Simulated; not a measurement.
# Sb2Tm6Fe, PBE: a self-consistent calculation at fixed positions

Program: an electronic-structure code (development build), plane waves with its own PAW datasets. The cell is strained, with displaced atoms. It was generated, and needn't be a real material.

## Input

Lengths are in Å, energies in eV and positions fractional. Keys for the starting density, mixing and convergence are left out.

```yaml
crystal:
  lattice:
    - [8.072082, -0.00627, -0.007167]
    - [-4.041471, 6.988019, -0.001054]
    - [-0.003687, -0.002755, 4.138112]
  atoms:
    - { symbol: Sb, position: [0.33155, 0.662799, 0.997116] }
    - { symbol: Sb, position: [0.671876, 0.341595, 0.979256] }
    - { symbol: Tm, position: [0.23393, 0.004402, 0.017624] }
    - { symbol: Tm, position: [0.762842, 0.754726, 0.002933] }
    - { symbol: Tm, position: [0.002644, 0.247033, 0.989546] }
    - { symbol: Tm, position: [0.58003, 0.98681, 0.475889] }
    - { symbol: Tm, position: [0.391957, 0.406408, 0.488882] }
    - { symbol: Tm, position: [0.013661, 0.595151, 0.498273] }
    - { symbol: Fe, position: [0.998997, 0.000186, 0.486818] }
kpoints:
  mp_grid: { grid: [3, 3, 4], shift: [0.0, 0.0, 0.5] }
magnetization:
  spin_polarized: false
scf:
  occupations: { method: fermi_dirac }
  lower_state_search: "off"
hamiltonian:
  pseudopotentials: { kind: paw }
  xc: pbe
basis:
  ecutwfc: 420
```

## Result

- Free energy: -94922.1260 eV per cell, -10546.9029 eV per atom (its zero depends on the PAW datasets)
- Energy extrapolated to zero smearing: -94921.0126 eV per cell
- Valence electrons: 184
- k-points at the start of the run: 18
- Spin: not polarised

Electrons near each atom are the smooth valence density's integral over a sphere (radii in Å: Sb 1.40, Tm 1.40, Fe 1.40). The spheres may overlap, only waves up to 11 Å⁻¹ are summed, and the values aren't ionic charges.

| Atom | Electrons |
|---|---|
| Sb 1 | 13.40 |
| Sb 2 | 13.30 |
| Tm 3 | 20.96 |
| Tm 4 | 20.93 |
| Tm 5 | 20.93 |
| Tm 6 | 20.85 |
| Tm 7 | 20.86 |
| Tm 8 | 20.85 |
| Fe 9 | 15.54 |

Long-wave Fourier components of the smooth valence density, as its integral over the cell times exp(-iG·r), in electrons:

| h k l | d, Å | Re | Im |
|---|---|---|---|
| 1 -1 0 | 6.994 | 11.6 | 2.39 |
| 0 1 0 | 6.985 | 8.89 | 1.50 |
| 1 0 0 | 6.984 | 13.2 | -4.96 |
| 0 0 1 | 4.138 | 8.98 | -4.88 |
| 1 -2 0 | 4.036 | -2.60 | 1.56 |
| 2 -1 0 | 4.036 | -0.23 | -4.25 |
| 1 1 0 | 4.031 | -6.71 | 1.46 |
| 1 0 -1 | 3.564 | 11.3 | 1.70 |
| 1 -1 -1 | 3.563 | 10.3 | -2.09 |
| 0 1 -1 | 3.562 | 4.19 | 3.42 |
| 1 -1 1 | 3.560 | 9.19 | -4.43 |
| 0 1 1 | 3.558 | 8.19 | -6.99 |
| 1 0 1 | 3.557 | 7.10 | 6.05 |
| 2 -2 0 | 3.497 | 17.6 | -2.83 |

This state isn't known to be the ground state.
